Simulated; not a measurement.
# Br6B2, PBE: a self-consistent calculation at fixed positions

Program: an electronic-structure code (development build), plane waves with its own PAW datasets. The cell is a known structure type with other elements put in, at an estimated volume. It was generated, and needn't be a real material.

## Input

Lengths are in Å, energies in eV and positions fractional. Keys for the starting density, mixing and convergence are left out.

```yaml
crystal:
  lattice:
    - [3.198475, 5.539916, 0.0]
    - [-3.198475, 5.539916, 0.0]
    - [0.0, 0.0, 6.891451]
  atoms:
    - { symbol: Br, position: [0.0455, 0.3308, 0.25] }
    - { symbol: Br, position: [0.6692, 0.3763, 0.75] }
    - { symbol: Br, position: [0.6237, 0.0455, 0.25] }
    - { symbol: Br, position: [0.9545, 0.6692, 0.75] }
    - { symbol: Br, position: [0.3308, 0.6237, 0.25] }
    - { symbol: Br, position: [0.3763, 0.9545, 0.75] }
    - { symbol: B, position: [0.3333, 0.3334, 0.25] }
    - { symbol: B, position: [0.6666, 0.6667, 0.75] }
kpoints:
  mp_grid: { grid: [3, 3, 3], shift: [0.0, 0.0, 0.5] }
magnetization:
  spin_polarized: false
scf:
  occupations: { method: fermi_dirac }
  lower_state_search: "off"
hamiltonian:
  pseudopotentials: { kind: paw }
  xc: pbe
basis:
  ecutwfc: 420
```

## Result

- Free energy: -17014.6654 eV per cell, -2126.8332 eV per atom (its zero depends on the PAW datasets)
- Energy extrapolated to zero smearing: -17014.6654 eV per cell
- Valence electrons: 48
- k-points at the start of the run: 10
- Spin: not polarised

Electrons near each atom are the smooth valence density's integral over a sphere (radii in Å: Br 1.40, B 1.15). The spheres may overlap, only waves up to 11 Å⁻¹ are summed, and the values aren't ionic charges.

| Atom | Electrons |
|---|---|
| Br 1 | 6.25 |
| Br 2 | 6.25 |
| Br 3 | 6.25 |
| Br 4 | 6.25 |
| Br 5 | 6.25 |
| Br 6 | 6.25 |
| B 7 | 3.35 |
| B 8 | 3.35 |

Long-wave Fourier components of the smooth valence density, as its integral over the cell times exp(-iG·r), in electrons:

| h k l | d, Å | Re | Im |
|---|---|---|---|
| 1 0 0 | 5.540 | -4.81 | 0.00 |
| 0 1 0 | 5.540 | -4.81 | 0.00 |
| 1 1 0 | 5.540 | -4.81 | 0.00 |
| 1 0 1 | 4.318 | -7.45 | 0.00 |
| 1 0 -1 | 4.318 | 7.45 | 0.00 |
| 0 1 1 | 4.318 | -7.45 | 0.00 |
| 0 1 -1 | 4.318 | 7.45 | 0.00 |
| 1 1 1 | 4.318 | 7.45 | 0.00 |
| 1 1 -1 | 4.318 | -7.45 | 0.00 |
| 0 0 2 | 3.446 | -24.3 | 0.00 |
| 1 -1 0 | 3.199 | -5.94 | 0.00 |
| 2 1 0 | 3.199 | -5.94 | 0.00 |
| 1 2 0 | 3.199 | -5.94 | 0.00 |
| 0 1 2 | 2.926 | 2.61 | 0.00 |

This state isn't known to be the ground state.
